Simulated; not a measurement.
# Pr2Ge3Zn6, PBE: a self-consistent calculation at fixed positions

Program: an electronic-structure code (development build), plane waves with its own PAW datasets. The cell is strained, with displaced atoms. It was generated, and needn't be a real material.

## Input

Lengths are in Å, energies in eV and positions fractional. Keys for the starting density, mixing and convergence are left out.

```yaml
crystal:
  lattice:
    - [7.359262, -0.15369, 0.031565]
    - [-3.81273, 6.676518, -0.015735]
    - [0.016901, 2.9e-05, 4.078595]
  atoms:
    - { symbol: Pr, position: [0.349493, 0.677526, 0.960738] }
    - { symbol: Pr, position: [0.667006, 0.343994, 0.945295] }
    - { symbol: Ge, position: [0.36859, 0.986084, 0.467351] }
    - { symbol: Ge, position: [0.640949, 0.619854, 0.512663] }
    - { symbol: Ge, position: [0.007087, 0.381043, 0.500086] }
    - { symbol: Zn, position: [0.701878, 0.016384, 0.467977] }
    - { symbol: Zn, position: [0.277904, 0.277521, 0.518426] }
    - { symbol: Zn, position: [0.023408, 0.727482, 0.479343] }
    - { symbol: Zn, position: [0.179466, 0.99576, 0.001698] }
    - { symbol: Zn, position: [0.832401, 0.837421, 0.021581] }
    - { symbol: Zn, position: [0.005796, 0.165417, 0.988327] }
kpoints:
  mp_grid: { grid: [3, 3, 5], shift: [0.5, 0.0, 0.5] }
magnetization:
  spin_polarized: false
scf:
  occupations: { method: fermi_dirac }
  lower_state_search: "off"
hamiltonian:
  pseudopotentials: { kind: paw }
  xc: pbe
basis:
  ecutwfc: 420
```

## Result

- Free energy: -46670.0901 eV per cell, -4242.7355 eV per atom (its zero depends on the PAW datasets)
- Energy extrapolated to zero smearing: -46669.6229 eV per cell
- Valence electrons: 140
- k-points at the start of the run: 23
- Spin: not polarised

Electrons near each atom are the smooth valence density's integral over a sphere (radii in Å: Pr 1.40, Ge 1.40, Zn 1.40). The spheres may overlap, only waves up to 11 Å⁻¹ are summed, and the values aren't ionic charges.

| Atom | Electrons |
|---|---|
| Pr 1 | 10.48 |
| Pr 2 | 10.46 |
| Ge 3 | 13.33 |
| Ge 4 | 13.16 |
| Ge 5 | 13.14 |
| Zn 6 | 11.39 |
| Zn 7 | 11.38 |
| Zn 8 | 11.53 |
| Zn 9 | 11.80 |
| Zn 10 | 11.78 |
| Zn 11 | 11.70 |

Long-wave Fourier components of the smooth valence density, as the integral over the cell of the density times exp(-iG·r), in electrons:

| h k l | d, Å | Re | Im |
|---|---|---|---|
| 0 1 0 | 6.596 | 13.2 | 1.01 |
| 1 -1 0 | 6.539 | 9.40 | -2.24 |
| 1 0 0 | 6.314 | 11.3 | -2.16 |
| 0 0 1 | 4.079 | -18.0 | 0.51 |
| 1 -2 0 | 3.844 | -12.7 | -9.42 |
| 1 1 0 | 3.708 | -7.61 | -14.7 |
| 2 -1 0 | 3.677 | -7.58 | 12.6 |
| 1 -1 1 | 3.472 | 12.6 | 2.82 |
| 0 1 1 | 3.469 | 14.8 | -6.31 |
| 0 1 -1 | 3.468 | 7.46 | 7.68 |
| 1 -1 -1 | 3.449 | 14.2 | -0.82 |
| 1 0 1 | 3.438 | 9.68 | -0.84 |
| 1 0 -1 | 3.414 | 8.22 | 3.03 |
| 0 2 0 | 3.298 | -2.41 | 1.99 |

This state isn't known to be the ground state. Spin polarisation was switched off, and a magnetic state may lie much lower.
